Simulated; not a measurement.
# Sr6Ga2N6, BLYP: a self-consistent calculation at fixed positions

Program: an electronic-structure code (development build), plane waves with its own PAW datasets. The cell is a slab in vacuum. It was generated, and needn't be a real material.

## Input

Lengths are in Å, energies in eV and positions fractional. Keys for the starting density, mixing and convergence are left out.

```yaml
crystal:
  lattice:
    - [7.628385, 0.0, 0.0]
    - [3.600858, -6.871794, 0.0]
    - [0.0, 0.0, 19.83557877]
  atoms:
    - { symbol: Sr, position: [0.282159, 0.074666, 0.42920876] }
    - { symbol: Sr, position: [0.365486, 0.71686, 0.5686906] }
    - { symbol: Sr, position: [0.083625, 0.628311, 0.42904161] }
    - { symbol: Sr, position: [0.727856, 0.929336, 0.56802112] }
    - { symbol: Sr, position: [0.648531, 0.270816, 0.42954738] }
    - { symbol: Sr, position: [0.944031, 0.340631, 0.56945572] }
    - { symbol: Ga, position: [0.667377, 0.665235, 0.43174365] }
    - { symbol: Ga, position: [0.351587, 0.309192, 0.56878797] }
    - { symbol: "N", position: [0.41123, 0.690031, 0.42852291] }
    - { symbol: "N", position: [0.110477, 0.591627, 0.57147709] }
    - { symbol: "N", position: [0.703381, 0.888536, 0.43220118] }
    - { symbol: "N", position: [0.618805, 0.290749, 0.57108419] }
    - { symbol: "N", position: [0.898523, 0.404115, 0.42985757] }
    - { symbol: "N", position: [0.326201, 0.082503, 0.57065079] }
kpoints:
  mp_grid: { grid: [3, 3, 1], shift: [0.5, 0.0, 0.0] }
magnetization:
  spin_polarized: false
scf:
  occupations: { method: fermi_dirac }
  lower_state_search: "off"
hamiltonian:
  pseudopotentials: { kind: paw }
  xc: blyp
efield:
  axis: 3
  dipole_correction: true
basis:
  ecutwfc: 420
```

## Result

- Free energy: -31244.2986 eV per cell, -2231.7356 eV per atom (its zero depends on the PAW datasets)
- Energy extrapolated to zero smearing: -31244.2871 eV per cell
- Valence electrons: 116
- k-points at the start of the run: 5
- Spin: not polarised

Electrons near each atom are the smooth valence density's integral over a sphere (radii in Å: Sr 1.40, Ga 1.40, N 1.02). The spheres may overlap, only waves up to 11 Å⁻¹ are summed, and the values aren't ionic charges.

| Atom | Electrons |
|---|---|
| Sr 1 | 8.03 |
| Sr 2 | 8.05 |
| Sr 3 | 8.06 |
| Sr 4 | 8.08 |
| Sr 5 | 8.05 |
| Sr 6 | 8.06 |
| Ga 7 | 12.84 |
| Ga 8 | 12.61 |
| N 9 | 4.70 |
| N 10 | 4.60 |
| N 11 | 4.71 |
| N 12 | 4.67 |
| N 13 | 4.67 |
| N 14 | 4.74 |

Long-wave Fourier components of the smooth valence density, as the integral over the cell of the density times exp(-iG·r), in electrons:

| h k l | d, Å | Re | Im |
|---|---|---|---|
| 0 0 1 | 19.836 | -103 | -0.18 |
| 0 0 2 | 9.918 | 70.1 | 0.23 |
| 0 1 0 | 6.872 | -11.8 | -1.64 |
| 1 0 0 | 6.757 | -15.0 | 0.92 |
| 0 0 3 | 6.612 | -26.1 | -0.12 |
| 1 1 0 | 6.581 | -14.3 | -0.11 |
| 0 1 1 | 6.493 | 19.3 | 2.82 |
| 0 1 -1 | 6.493 | 1.81 | 0.00 |
| 1 0 1 | 6.396 | 21.4 | -1.39 |
| 1 0 -1 | 6.396 | 5.55 | -0.48 |
| 1 1 1 | 6.247 | 4.67 | 0.27 |
| 1 1 -1 | 6.247 | 21.2 | -0.05 |
| 0 1 2 | 5.648 | -22.6 | -3.29 |
| 0 1 -2 | 5.648 | 8.32 | 1.68 |

This state isn't known to be the ground state.
